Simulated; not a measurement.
# Re, r2SCAN: a self-consistent calculation at fixed positions

Program: an electronic-structure code (development build), plane waves with its own PAW datasets. The system is an isolated atom, molecule or cluster in a periodic box.

## Input

Lengths are in Å, energies in eV and positions fractional. Keys for the starting density, mixing and convergence are left out.

```yaml
crystal:
  lattice:
    - [11.393339, 0.0, 0.0]
    - [0.0, 11.089026, 0.0]
    - [0.0, 0.0, 11.478118]
  atoms:
    - { symbol: Re, position: [0.5, 0.5, 0.5], spin: 5.0 }
kpoints:
  mp_grid: { grid: [1, 1, 1], shift: [0.0, 0.0, 0.0] }
magnetization:
  spin_polarized: true
scf:
  occupations: { method: fermi_dirac }
hamiltonian:
  pseudopotentials: { kind: paw }
  xc: r2scan
basis:
  ecutwfc: 500
```

## Result

- Free energy: -10873.2722 eV per cell, -10873.2722 eV per atom (its zero depends on the PAW datasets)
- Energy extrapolated to zero smearing: -10873.2721 eV per cell
- Valence electrons: 15
- k-points at the start of the run: 1
- Spin: collinear
- Total spin moment of the cell: about 5.0 μB

Electrons near each atom are the smooth valence density's integral over a sphere (radii in Å: Re 1.40). The spheres may overlap, only waves up to 11 Å⁻¹ are summed, and the values aren't ionic charges. The spin moments are the program's own, from other spheres that don't overlap.

| Atom | Electrons | Spin moment, μB |
|---|---|---|
| Re 1 | 12.92 | 5.00 |

Long-wave Fourier components of the smooth valence density, as its integral over the cell times exp(-iG·r), in electrons:

| h k l | d, Å | Re | Im |
|---|---|---|---|
| 0 0 1 | 11.478 | -14.3 | 0.00 |
| 1 0 0 | 11.393 | -14.2 | 0.00 |
| 0 1 0 | 11.089 | -14.2 | 0.00 |
| 1 0 1 | 8.086 | 13.6 | 0.00 |
| 1 0 -1 | 8.086 | 13.6 | 0.00 |
| 0 1 1 | 7.975 | 13.5 | 0.00 |
| 0 1 -1 | 7.975 | 13.5 | 0.00 |
| 1 1 0 | 7.947 | 13.5 | 0.00 |
| 1 -1 0 | 7.947 | 13.5 | 0.00 |
| 1 1 1 | 6.534 | -12.9 | 0.00 |
| 1 1 -1 | 6.534 | -12.9 | 0.00 |
| 1 -1 1 | 6.534 | -12.9 | 0.00 |
| 1 -1 -1 | 6.534 | -12.9 | 0.00 |
| 0 0 2 | 5.739 | 12.4 | 0.00 |

This state isn't known to be the ground state.
